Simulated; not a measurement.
# TlHgN3O6, PBE: a self-consistent calculation at fixed positions

Program: an electronic-structure code (development build), plane waves with its own PAW datasets. The cell is strained, with displaced atoms. It was generated, and needn't be a real material.

## Input

Lengths are in Å, energies in eV and positions fractional. Keys for the starting density, mixing and convergence are left out.

```yaml
crystal:
  lattice:
    - [5.447636, -0.006613, 0.013078]
    - [-0.006613, 5.448566, 0.001645]
    - [0.013078, 0.001645, 5.452235]
  atoms:
    - { symbol: Tl, position: [0.980589, 0.983575, 0.990272] }
    - { symbol: Hg, position: [0.500977, 0.493895, 0.507693] }
    - { symbol: "N", position: [0.006502, 0.504295, 0.496702] }
    - { symbol: "N", position: [0.481558, 0.006736, 0.507107] }
    - { symbol: "N", position: [0.501986, 0.497193, 0.99106] }
    - { symbol: O, position: [0.004564, 0.232853, 0.501449] }
    - { symbol: O, position: [0.0032, 0.749444, 0.492458] }
    - { symbol: O, position: [0.48404, 0.006622, 0.237433] }
    - { symbol: O, position: [0.50458, 0.000732, 0.757873] }
    - { symbol: O, position: [0.2431, 0.507865, 0.016679] }
    - { symbol: O, position: [0.756567, 0.503495, 0.997758] }
kpoints:
  mp_grid: { grid: [4, 4, 4], shift: [0.5, 0.0, 0.5] }
magnetization:
  spin_polarized: false
scf:
  occupations: { method: fermi_dirac }
  lower_state_search: "off"
hamiltonian:
  pseudopotentials: { kind: paw }
  xc: pbe
basis:
  ecutwfc: 420
```

## Result

- Free energy: -29789.3735 eV per cell, -2708.1249 eV per atom (its zero depends on the PAW datasets)
- Energy extrapolated to zero smearing: -29789.1447 eV per cell
- Valence electrons: 84
- k-points at the start of the run: 32
- Spin: not polarised

Electrons near each atom are the smooth valence density's integral over a sphere (radii in Å: Tl 1.40, Hg 1.40, N 1.02, O 0.95). The spheres may overlap, only waves up to 11 Å⁻¹ are summed, and the values aren't ionic charges.

| Atom | Electrons |
|---|---|
| Tl 1 | 11.09 |
| Hg 2 | 18.48 |
| N 3 | 5.08 |
| N 4 | 5.00 |
| N 5 | 5.06 |
| O 6 | 5.44 |
| O 7 | 5.64 |
| O 8 | 5.45 |
| O 9 | 5.59 |
| O 10 | 5.52 |
| O 11 | 5.57 |

Long-wave Fourier components of the smooth valence density, as its integral over the cell times exp(-iG·r), in electrons:

| h k l | d, Å | Re | Im |
|---|---|---|---|
| 0 0 1 | 5.452 | -10.3 | 1.09 |
| 0 1 0 | 5.449 | -10.4 | 0.37 |
| 1 0 0 | 5.448 | -10.6 | 0.05 |
| 1 0 1 | 3.863 | 8.36 | 0.94 |
| 1 -1 0 | 3.857 | 10.0 | -1.78 |
| 0 1 1 | 3.855 | 10.1 | 2.01 |
| 0 1 -1 | 3.853 | 9.90 | 1.53 |
| 1 1 0 | 3.848 | 9.91 | 2.25 |
| 1 0 -1 | 3.844 | 10.9 | 2.75 |
| 1 -1 1 | 3.153 | 1.82 | 2.29 |
| 1 1 1 | 3.149 | 2.65 | 2.51 |
| 1 -1 -1 | 3.144 | 2.64 | -0.23 |
| 1 1 -1 | 3.138 | 2.12 | 0.06 |
| 0 0 2 | 2.726 | 33.8 | -0.74 |

This state isn't known to be the ground state.
